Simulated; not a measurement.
# H2Ni2Y2, PBE: a self-consistent calculation at fixed positions

Program: an electronic-structure code (development build), plane waves with its own PAW datasets. The cell is a known structure type with other elements put in, then strained and with its atoms displaced. It was generated, and needn't be a real material.

## Input

Lengths are in Å, energies in eV and positions fractional. Keys for the starting density, mixing and convergence are left out.

```yaml
crystal:
  lattice:
    - [3.709948, 0.058868, 0.146608]
    - [1.764818, -5.853164, 0.064992]
    - [-0.176914, -0.006549, -4.626667]
  atoms:
    - { symbol: H, position: [0.290553, 0.544905, 0.670015] }
    - { symbol: H, position: [0.843244, 0.422336, 0.260706] }
    - { symbol: Ni, position: [0.561814, 0.832799, 0.699805] }
    - { symbol: Ni, position: [0.484428, 0.145173, 0.212005] }
    - { symbol: "Y", position: [0.879682, 0.268428, 0.749256] }
    - { symbol: "Y", position: [0.145896, 0.721807, 0.252914] }
kpoints:
  mp_grid: { grid: [5, 3, 4], shift: [0.0, 0.5, 0.0] }
magnetization:
  spin_polarized: false
scf:
  occupations: { method: fermi_dirac }
  lower_state_search: "off"
hamiltonian:
  pseudopotentials: { kind: paw }
  xc: pbe
basis:
  ecutwfc: 420
```

## Result

- Free energy: -19409.6947 eV per cell, -3234.9491 eV per atom (its zero depends on the PAW datasets)
- Energy extrapolated to zero smearing: -19409.6459 eV per cell
- Valence electrons: 60
- k-points at the start of the run: 31
- Spin: not polarised

Electrons near each atom are the smooth valence density's integral over a sphere (radii in Å: H 0.66, Ni 1.38, Y 1.40). The spheres may overlap, only waves up to 11 Å⁻¹ are summed, and the values aren't ionic charges.

| Atom | Electrons |
|---|---|
| H 1 | 0.62 |
| H 2 | 0.59 |
| Ni 3 | 17.34 |
| Ni 4 | 17.32 |
| Y 5 | 8.77 |
| Y 6 | 8.83 |

Long-wave Fourier components of the smooth valence density, as its integral over the cell times exp(-iG·r), in electrons:

| h k l | d, Å | Re | Im |
|---|---|---|---|
| 0 1 0 | 5.880 | 14.3 | 1.03 |
| 0 0 1 | 4.616 | -1.87 | -0.45 |
| 0 1 1 | 3.633 | -11.2 | -8.38 |
| 0 1 -1 | 3.629 | 11.9 | -5.59 |
| 1 0 0 | 3.562 | -19.7 | 3.36 |
| 1 1 0 | 3.499 | -13.4 | 1.17 |
| 0 2 0 | 2.940 | -18.9 | -1.81 |
| 1 0 -1 | 2.928 | 13.1 | -2.75 |
| 1 1 -1 | 2.892 | -22.9 | 5.68 |
| 1 -1 0 | 2.734 | -16.9 | 3.08 |
| 1 0 1 | 2.723 | -11.0 | -0.33 |
| 1 1 1 | 2.695 | 23.3 | 3.37 |
| 1 2 0 | 2.650 | -4.57 | 0.28 |
| 0 2 1 | 2.481 | -22.2 | -8.91 |

This state isn't known to be the ground state.
